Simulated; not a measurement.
# Ba3Zn2As4, PBE: a self-consistent calculation at fixed positions

Program: an electronic-structure code (development build), plane waves with its own PAW datasets. The cell is strained, with displaced atoms. It was generated, and needn't be a real material.

## Input

Lengths are in Å, energies in eV and positions fractional. Keys for the starting density, mixing and convergence are left out.

```yaml
crystal:
  lattice:
    - [-0.005419, 4.542704, -0.008448]
    - [8.503326, -2.281543, 4.0e-05]
    - [2.857757, 0.009058, -6.694127]
  atoms:
    - { symbol: Ba, position: [0.148582, 0.279012, 0.418896] }
    - { symbol: Ba, position: [0.859047, 0.724422, 0.580435] }
    - { symbol: Ba, position: [0.998346, 0.994492, 0.012833] }
    - { symbol: Zn, position: [0.296441, 0.644015, 0.967054] }
    - { symbol: Zn, position: [0.668804, 0.331288, 0.035281] }
    - { symbol: As, position: [0.206888, 0.40762, 0.853298] }
    - { symbol: As, position: [0.810125, 0.598495, 0.166595] }
    - { symbol: As, position: [0.47441, 0.972595, 0.68344] }
    - { symbol: As, position: [0.524771, 0.020382, 0.317208] }
kpoints:
  mp_grid: { grid: [4, 3, 3], shift: [0.5, 0.0, 0.0] }
magnetization:
  spin_polarized: false
scf:
  occupations: { method: cold, width: 0.1093 }
  lower_state_search: "off"
hamiltonian:
  pseudopotentials: { kind: paw }
  xc: pbe
basis:
  ecutwfc: 420
```

## Result

- Free energy: -43918.9438 eV per cell, -4879.8826 eV per atom (its zero depends on the PAW datasets)
- Energy extrapolated to zero smearing: -43918.9438 eV per cell
- Valence electrons: 114
- k-points at the start of the run: 18
- Spin: not polarised

Electrons near each atom are the smooth valence density's integral over a sphere (radii in Å: Ba 1.40, Zn 1.40, As 1.40). The spheres may overlap, only waves up to 11 Å⁻¹ are summed, and the values aren't ionic charges.

| Atom | Electrons |
|---|---|
| Ba 1 | 7.35 |
| Ba 2 | 7.36 |
| Ba 3 | 7.43 |
| Zn 4 | 11.24 |
| Zn 5 | 11.17 |
| As 6 | 14.12 |
| As 7 | 14.04 |
| As 8 | 14.05 |
| As 9 | 14.10 |

Long-wave Fourier components of the smooth valence density, as its integral over the cell times exp(-iG·r), in electrons:

| h k l | d, Å | Re | Im |
|---|---|---|---|
| 0 1 0 | 7.816 | -2.44 | 0.43 |
| 0 0 1 | 6.693 | 19.7 | -1.76 |
| 0 1 1 | 6.500 | -27.6 | -1.70 |
| 1 -1 0 | 4.367 | -15.2 | -0.35 |
| 1 0 0 | 4.358 | -11.2 | -1.42 |
| 0 1 -1 | 4.314 | -23.8 | -1.21 |
| 0 2 1 | 4.162 | -17.1 | -0.06 |
| 0 2 0 | 3.908 | 19.1 | 0.08 |
| 1 0 1 | 3.857 | 27.5 | -3.12 |
| 1 -1 -1 | 3.849 | 20.3 | 0.62 |
| 0 1 2 | 3.637 | 2.01 | -4.60 |
| 1 -1 1 | 3.491 | -15.8 | 0.48 |
| 1 0 -1 | 3.477 | -15.2 | -0.88 |
| 1 -2 0 | 3.430 | -23.3 | 0.07 |

This state isn't known to be the ground state.
